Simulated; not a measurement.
# Ni2La3H3B2Ce4Bi2O4, PBE: a self-consistent calculation at fixed positions

Program: an electronic-structure code (development build), plane waves with its own PAW datasets. The cell is a stack of two films. It was generated, and needn't be a real material.

## Input

Lengths are in Å, energies in eV and positions fractional. Keys for the starting density, mixing and convergence are left out.

```yaml
crystal:
  lattice:
    - [3.886323, -0.02901, 0.000454]
    - [0.02901, -3.812723, -0.021091]
    - [0.002904, 0.13494, 24.75483]
  atoms:
    - { symbol: Ni, position: [0.30789, 0.127859, 0.138195] }
    - { symbol: Ni, position: [0.822645, 0.615265, 0.138342] }
    - { symbol: La, position: [0.323445, 0.601972, 0.23259] }
    - { symbol: La, position: [0.822191, 0.095144, 0.045495] }
    - { symbol: H, position: [0.834353, 0.106245, 0.228392] }
    - { symbol: H, position: [0.313352, 0.587533, 0.053725] }
    - { symbol: H, position: [0.315691, 0.613814, 0.327039] }
    - { symbol: La, position: [0.833374, 0.114626, 0.325846] }
    - { symbol: B, position: [0.843896, 0.117439, 0.159364] }
    - { symbol: B, position: [0.323842, 0.584283, 0.118973] }
    - { symbol: Ce, position: [0.412087, 0.466778, 0.436318] }
    - { symbol: Ce, position: [0.90485, 0.965931, 0.742996] }
    - { symbol: Ce, position: [0.898149, 0.953698, 0.550598] }
    - { symbol: Ce, position: [0.398709, 0.455789, 0.858331] }
    - { symbol: Bi, position: [0.40559, 0.473052, 0.649057] }
    - { symbol: Bi, position: [0.890014, 0.969984, 0.953324] }
    - { symbol: O, position: [0.918901, 0.47356, 0.4952] }
    - { symbol: O, position: [0.403723, 0.955455, 0.797956] }
    - { symbol: O, position: [0.398729, 0.964097, 0.495291] }
    - { symbol: O, position: [0.919458, 0.468657, 0.79762] }
kpoints:
  mp_grid: { grid: [5, 5, 1], shift: [0.0, 0.0, 0.5] }
magnetization:
  spin_polarized: false
scf:
  occupations: { method: fermi_dirac }
  lower_state_search: "off"
hamiltonian:
  pseudopotentials: { kind: paw }
  xc: pbe
basis:
  ecutwfc: 420
```

## Result

- Free energy: -84165.7128 eV per cell, -4208.2856 eV per atom (its zero depends on the PAW datasets)
- Energy extrapolated to zero smearing: -84165.1793 eV per cell
- Valence electrons: 180
- k-points at the start of the run: 13
- Spin: not polarised

Electrons near each atom are the smooth valence density's integral over a sphere (radii in Å: Ni 1.38, La 1.40, H 0.66, B 1.15, Ce 1.40, Bi 1.40, O 0.95). The spheres may overlap, only waves up to 11 Å⁻¹ are summed, and the values aren't ionic charges.

| Atom | Electrons |
|---|---|
| Ni 1 | 18.52 |
| Ni 2 | 18.44 |
| La 3 | 8.34 |
| La 4 | 8.68 |
| H 5 | 0.63 |
| H 6 | 0.61 |
| H 7 | 0.63 |
| La 8 | 8.30 |
| B 9 | 3.04 |
| B 10 | 3.15 |
| Ce 11 | 9.35 |
| Ce 12 | 9.36 |
| Ce 13 | 9.35 |
| Ce 14 | 9.28 |
| Bi 15 | 12.89 |
| Bi 16 | 13.30 |
| O 17 | 5.67 |
| O 18 | 5.66 |
| O 19 | 5.67 |
| O 20 | 5.67 |

Long-wave Fourier components of the smooth valence density, as its integral over the cell times exp(-iG·r), in electrons:

| h k l | d, Å | Re | Im |
|---|---|---|---|
| 0 0 1 | 24.754 | 15.9 | -10.1 |
| 0 0 2 | 12.377 | -1.84 | -26.8 |
| 0 0 3 | 8.251 | -37.2 | -16.9 |
| 0 0 4 | 6.188 | -13.8 | 7.17 |
| 0 0 5 | 4.951 | -11.8 | 24.3 |
| 0 0 6 | 4.126 | 25.3 | 39.8 |
| 1 0 0 | 3.886 | 4.07 | 3.67 |
| 1 0 1 | 3.839 | 10.3 | 6.70 |
| 1 0 -1 | 3.839 | 10.1 | 9.00 |
| 0 1 0 | 3.812 | 2.52 | -3.19 |
| 0 1 -1 | 3.774 | 14.2 | -1.36 |
| 0 1 1 | 3.762 | 9.32 | 0.26 |
| 1 0 2 | 3.708 | 4.13 | 9.25 |
| 1 0 -2 | 3.707 | 9.33 | 9.48 |

This state isn't known to be the ground state.
